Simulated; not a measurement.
# NH2, PBE: a self-consistent calculation at fixed positions

Program: an electronic-structure code (development build), plane waves with its own PAW datasets. The system is an isolated atom, molecule or cluster in a periodic box.

## Input

Lengths are in Å, energies in eV and positions fractional. Keys for the starting density, mixing and convergence are left out.

```yaml
crystal:
  lattice:
    - [8.090689, 0.0, 0.0]
    - [0.0, 8.941575, 0.0]
    - [0.0, 0.0, 9.900637]
  atoms:
    - { symbol: "N", position: [0.509018595, 0.544095977, 0.509715471], spin: 1.0 }
    - { symbol: H, position: [0.490981405, 0.455904023, 0.582870593] }
    - { symbol: H, position: [0.496187111, 0.481816621, 0.417129407] }
kpoints:
  mp_grid: { grid: [1, 1, 1], shift: [0.0, 0.0, 0.0] }
magnetization:
  spin_polarized: true
scf:
  occupations: { method: fermi_dirac }
hamiltonian:
  pseudopotentials: { kind: paw }
  xc: pbe
basis:
  ecutwfc: 420
```

## Result

- Free energy: -414.0626 eV per cell, -138.0209 eV per atom (its zero depends on the PAW datasets)
- Energy extrapolated to zero smearing: -414.0626 eV per cell
- Valence electrons: 7
- k-points at the start of the run: 1
- Spin: collinear
- Total spin moment of the cell: about 1.0 μB

Electrons near each atom are the smooth valence density's integral over a sphere (radii in Å: N 1.02, H 0.66). The spheres may overlap, only waves up to 11 Å⁻¹ are summed, and the values aren't ionic charges. The spin moments are the program's own, from other spheres that don't overlap.

| Atom | Electrons | Spin moment, μB |
|---|---|---|
| N 1 | 4.84 | 0.28 |
| H 2 | 0.86 | -0.01 |
| H 3 | 0.87 | -0.01 |

Long-wave Fourier components of the smooth valence density, as its integral over the cell times exp(-iG·r), in electrons:

| h k l | d, Å | Re | Im |
|---|---|---|---|
| 0 0 1 | 9.901 | -6.50 | 0.32 |
| 0 1 0 | 8.942 | -6.36 | 1.14 |
| 1 0 0 | 8.091 | -6.55 | 0.23 |
| 0 1 1 | 6.636 | 5.87 | -1.40 |
| 0 1 -1 | 6.636 | 5.94 | -0.84 |
| 1 0 1 | 6.265 | 6.07 | -0.53 |
| 1 0 -1 | 6.265 | 6.09 | 0.07 |
| 1 1 0 | 5.999 | 5.86 | -1.27 |
| 1 -1 0 | 5.999 | 6.07 | 0.85 |
| 1 1 1 | 5.131 | -5.41 | 1.49 |
| 1 1 -1 | 5.131 | -5.49 | 0.99 |
| 1 -1 1 | 5.131 | -5.67 | -0.57 |
| 1 -1 -1 | 5.131 | -5.61 | -1.11 |
| 0 0 2 | 4.950 | 5.22 | -0.56 |

This state isn't known to be the ground state.
